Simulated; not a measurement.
# CdGe, r2SCAN: a self-consistent calculation at fixed positions

Program: an electronic-structure code (development build), plane waves with its own PAW datasets. The cell is a known structure type with other elements put in, then strained and with its atoms displaced. It was generated, and needn't be a real material.

## Input

Lengths are in Å, energies in eV and positions fractional. Keys for the starting density, mixing and convergence are left out.

```yaml
crystal:
  lattice:
    - [-0.061664, 2.791274, 2.825716]
    - [2.823278, -0.073361, 2.837412]
    - [2.793427, 2.773121, -0.043511]
  atoms:
    - { symbol: Cd, position: [0.044448, 0.996548, 0.001616] }
    - { symbol: Ge, position: [0.236045, 0.300097, 0.249282] }
kpoints:
  mp_grid: { grid: [5, 5, 6], shift: [0.5, 0.5, 0.0] }
magnetization:
  spin_polarized: false
scf:
  occupations: { method: fermi_dirac, width: 0.025 }
  lower_state_search: "off"
hamiltonian:
  pseudopotentials: { kind: paw }
  xc: r2scan
basis:
  ecutwfc: 500
```

## Result

- Free energy: -12569.2890 eV per cell, -6284.6445 eV per atom (its zero depends on the PAW datasets)
- Energy extrapolated to zero smearing: -12569.2877 eV per cell
- Valence electrons: 34
- k-points at the start of the run: 76
- Spin: not polarised

Electrons near each atom are the smooth valence density's integral over a sphere (radii in Å: Cd 1.40, Ge 1.40). The spheres may overlap, only waves up to 11 Å⁻¹ are summed, and the values aren't ionic charges.

| Atom | Electrons |
|---|---|
| Cd 1 | 19.12 |
| Ge 2 | 13.14 |

Long-wave Fourier components of the smooth valence density, as its integral over the cell times exp(-iG·r), in electrons:

| h k l | d, Å | Re | Im |
|---|---|---|---|
| 0 1 0 | 3.320 | 11.1 | -9.36 |
| 1 0 0 | 3.302 | 14.6 | -14.1 |
| 0 0 1 | 3.273 | 14.2 | -10.3 |
| 1 1 1 | 3.207 | 15.7 | 6.06 |
| 1 1 0 | 2.853 | 3.41 | -1.20 |
| 0 1 1 | 2.838 | 4.02 | 3.00 |
| 1 0 1 | 2.817 | 3.04 | -4.54 |
| 1 -1 0 | 2.033 | 15.8 | 0.10 |
| 0 1 -1 | 2.025 | 16.3 | -2.00 |
| 1 0 -1 | 2.024 | 16.4 | -1.87 |
| 1 2 1 | 2.000 | 15.2 | -5.95 |
| 2 1 1 | 1.985 | 15.0 | -5.73 |
| 1 1 2 | 1.968 | 15.7 | -4.03 |
| 1 -1 -1 | 1.729 | 4.66 | 3.76 |

This state isn't known to be the ground state.
